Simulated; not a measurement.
# K4Cr2Cl4Br4, LDA: a self-consistent calculation at fixed positions

Program: an electronic-structure code (development build), plane waves with its own PAW datasets. The cell is a known structure type with other elements put in, at an estimated volume. It was generated, and needn't be a real material.

## Input

Lengths are in Å, energies in eV and positions fractional. Keys for the starting density, mixing and convergence are left out.

```yaml
crystal:
  lattice:
    - [0.0, 7.14348933, 0.0]
    - [8.0154639, -3.57174416, 0.0]
    - [0.0, 0.0, -7.16124406]
  atoms:
    - { symbol: K, position: [0.3672, 0.7344, 0.0] }
    - { symbol: K, position: [0.1328, 0.2656, 0.5] }
    - { symbol: K, position: [0.6328, 0.2656, 0.0] }
    - { symbol: K, position: [0.8672, 0.7344, 0.5] }
    - { symbol: Cr, position: [0.0, 0.0, 0.0] }
    - { symbol: Cr, position: [0.5, 0.0, 0.5] }
    - { symbol: Cl, position: [0.221, 0.0, 0.779] }
    - { symbol: Cl, position: [0.279, 0.0, 0.279] }
    - { symbol: Cl, position: [0.779, 0.0, 0.221] }
    - { symbol: Cl, position: [0.721, 0.0, 0.721] }
    - { symbol: Br, position: [0.1555, 0.311, 0.0] }
    - { symbol: Br, position: [0.3445, 0.689, 0.5] }
    - { symbol: Br, position: [0.8445, 0.689, 0.0] }
    - { symbol: Br, position: [0.6555, 0.311, 0.5] }
kpoints:
  mp_grid: { grid: [3, 3, 3], shift: [0.0, 0.0, 0.5] }
magnetization:
  spin_polarized: false
scf:
  occupations: { method: fermi_dirac }
  lower_state_search: "off"
hamiltonian:
  pseudopotentials: { kind: paw }
  xc: lda
basis:
  ecutwfc: 420
```

## Result

- Free energy: -27597.4734 eV per cell, -1971.2481 eV per atom (its zero depends on the PAW datasets)
- Energy extrapolated to zero smearing: -27597.0715 eV per cell
- Valence electrons: 120
- k-points at the start of the run: 8
- Spin: not polarised

Electrons near each atom are the smooth valence density's integral over a sphere (radii in Å: K 1.40, Cr 1.40, Cl 1.28, Br 1.40). The spheres may overlap, only waves up to 11 Å⁻¹ are summed, and the values aren't ionic charges.

| Atom | Electrons |
|---|---|
| K 1 | 7.79 |
| K 2 | 7.79 |
| K 3 | 7.79 |
| K 4 | 7.79 |
| Cr 5 | 13.39 |
| Cr 6 | 13.39 |
| Cl 7 | 6.26 |
| Cl 8 | 6.26 |
| Cl 9 | 6.26 |
| Cl 10 | 6.26 |
| Br 11 | 6.10 |
| Br 12 | 6.10 |
| Br 13 | 6.10 |
| Br 14 | 6.10 |

Long-wave Fourier components of the smooth valence density, as its integral over the cell times exp(-iG·r), in electrons:

| h k l | d, Å | Re | Im |
|---|---|---|---|
| 0 1 0 | 8.015 | 39.2 | 0.00 |
| 1 0 1 | 4.823 | 17.0 | 0.00 |
| 1 0 -1 | 4.823 | 17.0 | 0.00 |
| 1 -1 1 | 4.823 | 17.0 | 0.00 |
| 1 -1 -1 | 4.823 | 17.0 | 0.00 |
| 0 2 0 | 4.008 | 3.93 | 0.00 |
| 1 1 1 | 3.673 | 25.0 | 0.00 |
| 1 1 -1 | 3.673 | 25.0 | 0.00 |
| 1 -2 1 | 3.673 | 25.0 | 0.00 |
| 1 -2 -1 | 3.673 | 25.0 | 0.00 |
| 0 0 2 | 3.581 | 42.6 | 0.00 |
| 2 -1 0 | 3.572 | 42.6 | 0.00 |
| 0 1 2 | 3.269 | -2.02 | 0.00 |
| 0 1 -2 | 3.269 | -2.02 | 0.00 |

This state isn't known to be the ground state.
